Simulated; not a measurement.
# Rb4P6, PBE: a self-consistent calculation at fixed positions

Program: an electronic-structure code (development build), plane waves with its own PAW datasets. The cell is strained, with displaced atoms. It was generated, and needn't be a real material.

## Input

Lengths are in Å, energies in eV and positions fractional. Keys for the starting density, mixing and convergence are left out.

```yaml
crystal:
  lattice:
    - [-5.077423, -0.0222, 4.687655]
    - [4.70372, 0.215329, 4.28778]
    - [-0.006641, 7.441348, 4.644504]
  atoms:
    - { symbol: Rb, position: [0.720365, 0.27181, 0.989908] }
    - { symbol: Rb, position: [0.252819, 0.688942, 0.035899] }
    - { symbol: Rb, position: [0.764651, 0.246946, 0.497547] }
    - { symbol: Rb, position: [0.219454, 0.74762, 0.532206] }
    - { symbol: P, position: [0.117366, 0.120707, 0.166138] }
    - { symbol: P, position: [0.279501, 0.316094, 0.833794] }
    - { symbol: P, position: [0.887457, 0.869165, 0.854744] }
    - { symbol: P, position: [0.729449, 0.700757, 0.135754] }
    - { symbol: P, position: [0.851524, 0.855477, 0.283548] }
    - { symbol: P, position: [0.145456, 0.146882, 0.699136] }
kpoints:
  mp_grid: { grid: [3, 3, 3], shift: [0.5, 0.0, 0.0] }
magnetization:
  spin_polarized: false
scf:
  occupations: { method: fermi_dirac }
  lower_state_search: "off"
hamiltonian:
  pseudopotentials: { kind: paw }
  xc: pbe
basis:
  ecutwfc: 420
```

## Result

- Free energy: -17607.0517 eV per cell, -1760.7052 eV per atom (its zero depends on the PAW datasets)
- Energy extrapolated to zero smearing: -17607.0460 eV per cell
- Valence electrons: 66
- k-points at the start of the run: 14
- Spin: not polarised

Electrons near each atom are the smooth valence density's integral over a sphere (radii in Å: Rb 1.40, P 1.39). The spheres may overlap, only waves up to 11 Å⁻¹ are summed, and the values aren't ionic charges.

| Atom | Electrons |
|---|---|
| Rb 1 | 7.48 |
| Rb 2 | 7.48 |
| Rb 3 | 7.46 |
| Rb 4 | 7.47 |
| P 5 | 4.69 |
| P 6 | 4.44 |
| P 7 | 5.02 |
| P 8 | 4.74 |
| P 9 | 4.82 |
| P 10 | 4.82 |

Long-wave Fourier components of the smooth valence density, as its integral over the cell times exp(-iG·r), in electrons:

| h k l | d, Å | Re | Im |
|---|---|---|---|
| 0 0 1 | 7.332 | 7.50 | 0.24 |
| 1 0 0 | 6.235 | 10.2 | -0.04 |
| 1 0 1 | 6.230 | 5.62 | 0.76 |
| 0 1 1 | 5.957 | 4.35 | 0.45 |
| 0 1 0 | 5.678 | 3.81 | -0.16 |
| 1 -1 0 | 4.873 | -4.10 | 0.00 |
| 1 1 1 | 4.473 | -4.86 | 2.41 |
| 1 -1 -1 | 4.159 | 5.34 | 0.71 |
| 0 1 2 | 3.999 | -2.22 | 0.36 |
| 1 0 -1 | 3.988 | -7.15 | 0.84 |
| 1 0 2 | 3.984 | -9.90 | 1.50 |
| 1 -1 1 | 3.966 | 5.45 | 0.31 |
| 1 1 2 | 3.899 | 13.7 | -0.60 |
| 0 1 -1 | 3.751 | -7.74 | 0.87 |

This state isn't known to be the ground state.
